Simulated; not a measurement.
# S8Cr5Zr, r2SCAN: a self-consistent calculation at fixed positions

Program: an electronic-structure code (development build), plane waves with its own PAW datasets. The cell is a crystal's, with a point defect. It was generated, and needn't be a real material.

## Input

Lengths are in Å, energies in eV and positions fractional. Keys for the starting density, mixing and convergence are left out.

```yaml
crystal:
  lattice:
    - [-0.009155, 3.391795, -0.003389]
    - [8.838376, -1.719571, 0.041189]
    - [2.136329, 0.002442, -8.280759]
  atoms:
    - { symbol: S, position: [0.239036, 0.486376, 0.82913] }
    - { symbol: Cr, position: [0.728612, 0.518422, 0.167428] }
    - { symbol: Cr, position: [0.956242, 0.971535, 0.002814] }
    - { symbol: Cr, position: [0.255702, 0.570262, 0.343341] }
    - { symbol: Cr, position: [0.678294, 0.402925, 0.673761] }
    - { symbol: S, position: [0.625065, 0.133129, 0.881219] }
    - { symbol: S, position: [0.473654, 0.851731, 0.156033] }
    - { symbol: S, position: [0.352341, 0.672274, 0.982561] }
    - { symbol: Cr, position: [0.620979, 0.306439, 0.003891] }
    - { symbol: Zr, position: [0.572652, 0.002497, 0.486301] }
    - { symbol: S, position: [0.182845, 0.344525, 0.491647] }
    - { symbol: S, position: [0.924924, 0.65944, 0.492829] }
    - { symbol: S, position: [0.119239, 0.182731, 0.154737] }
    - { symbol: S, position: [0.899548, 0.830991, 0.823782] }
kpoints:
  mp_grid: { grid: [5, 2, 2], shift: [0.0, 0.5, 0.5] }
magnetization:
  spin_polarized: false
scf:
  occupations: { method: fermi_dirac }
  lower_state_search: "off"
hamiltonian:
  pseudopotentials: { kind: paw }
  xc: r2scan
total_charge: 1
basis:
  ecutwfc: 500
```

## Result

- Free energy: -28361.4531 eV per cell, -2025.8181 eV per atom (its zero depends on the PAW datasets)
- Energy extrapolated to zero smearing: -28361.1656 eV per cell
- Valence electrons: 129
- k-points at the start of the run: 10
- Spin: not polarised

Electrons near each atom are the smooth valence density's integral over a sphere (radii in Å: S 1.32, Cr 1.40, Zr 1.40). The spheres may overlap, only waves up to 11 Å⁻¹ are summed, and the values aren't ionic charges.

| Atom | Electrons |
|---|---|
| S 1 | 5.43 |
| Cr 2 | 13.31 |
| Cr 3 | 14.17 |
| Cr 4 | 13.98 |
| Cr 5 | 13.37 |
| S 6 | 5.70 |
| S 7 | 5.54 |
| S 8 | 5.42 |
| Cr 9 | 13.97 |
| Zr 10 | 9.50 |
| S 11 | 5.48 |
| S 12 | 5.41 |
| S 13 | 5.48 |
| S 14 | 5.35 |

Long-wave Fourier components of the smooth valence density, as its integral over the cell times exp(-iG·r), in electrons:

| h k l | d, Å | Re | Im |
|---|---|---|---|
| 0 1 0 | 8.563 | -18.9 | -6.08 |
| 0 0 1 | 8.290 | 18.4 | -7.81 |
| 0 1 1 | 6.857 | 20.5 | 0.79 |
| 0 1 -1 | 5.337 | 0.41 | -11.5 |
| 0 2 0 | 4.282 | 24.2 | 8.00 |
| 0 2 1 | 4.254 | -25.2 | -2.12 |
| 0 1 2 | 4.152 | 13.7 | -0.79 |
| 0 0 2 | 4.145 | 17.9 | -3.47 |
| 0 2 -1 | 3.473 | 11.3 | 14.1 |
| 0 2 2 | 3.428 | 10.1 | 2.80 |
| 0 1 -2 | 3.417 | 29.9 | -10.8 |
| 1 -1 0 | 3.331 | -2.08 | -8.67 |
| 1 0 0 | 3.324 | -7.10 | 15.8 |
| 1 -1 -1 | 3.141 | 3.43 | -10.2 |

This state isn't known to be the ground state.
